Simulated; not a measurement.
# Co2Y2Au2, PBE: a self-consistent calculation at fixed positions

Program: an electronic-structure code (development build), plane waves with its own PAW datasets. The cell is a known structure type with other elements put in, then strained and with its atoms displaced. It was generated, and needn't be a real material.

## Input

Lengths are in Å, energies in eV and positions fractional. Keys for the starting density, mixing and convergence are left out.

```yaml
crystal:
  lattice:
    - [4.270642, -0.004633, -0.008174]
    - [-2.139333, 3.69997, -0.008528]
    - [-0.014385, -0.025635, 7.456613]
  atoms:
    - { symbol: Co, position: [0.263995, 0.59907, 0.787414] }
    - { symbol: Co, position: [0.717096, 0.343291, 0.283401] }
    - { symbol: "Y", position: [0.985847, 0.994106, 0.996289] }
    - { symbol: "Y", position: [0.994203, 0.01879, 0.488347] }
    - { symbol: Au, position: [0.313061, 0.660899, 0.229559] }
    - { symbol: Au, position: [0.666295, 0.293926, 0.728736] }
kpoints:
  mp_grid: { grid: [5, 5, 3], shift: [0.5, 0.5, 0.0] }
magnetization:
  spin_polarized: false
scf:
  occupations: { method: fermi_dirac }
  lower_state_search: "off"
hamiltonian:
  pseudopotentials: { kind: paw }
  xc: pbe
basis:
  ecutwfc: 420
```

## Result

- Free energy: -44249.3096 eV per cell, -7374.8849 eV per atom (its zero depends on the PAW datasets)
- Energy extrapolated to zero smearing: -44249.1937 eV per cell
- Valence electrons: 94
- k-points at the start of the run: 38
- Spin: not polarised

Electrons near each atom are the smooth valence density's integral over a sphere (radii in Å: Co 1.39, Y 1.40, Au 1.40). The spheres may overlap, only waves up to 11 Å⁻¹ are summed, and the values aren't ionic charges.

| Atom | Electrons |
|---|---|
| Co 1 | 16.81 |
| Co 2 | 16.86 |
| Y 3 | 8.88 |
| Y 4 | 8.88 |
| Au 5 | 18.11 |
| Au 6 | 18.09 |

Long-wave Fourier components of the smooth valence density, as its integral over the cell times exp(-iG·r), in electrons:

| h k l | d, Å | Re | Im |
|---|---|---|---|
| 0 0 1 | 7.456 | 0.33 | -0.57 |
| 0 0 2 | 3.728 | -38.7 | 6.13 |
| 1 -1 0 | 3.702 | -21.4 | 4.78 |
| 0 1 0 | 3.698 | -17.1 | -5.61 |
| 1 0 0 | 3.695 | -3.24 | -0.21 |
| 0 1 -1 | 3.322 | -5.79 | 8.36 |
| 1 0 -1 | 3.320 | -2.56 | -8.27 |
| 1 -1 1 | 3.316 | -0.24 | 7.35 |
| 1 -1 -1 | 3.316 | 1.64 | 5.80 |
| 0 1 1 | 3.304 | 3.04 | 7.65 |
| 1 0 1 | 3.302 | 3.62 | -8.67 |
| 0 1 -2 | 2.634 | 30.5 | 7.60 |
| 1 0 -2 | 2.633 | 20.1 | -0.73 |
| 1 -1 2 | 2.627 | 33.0 | -3.32 |

This state isn't known to be the ground state.
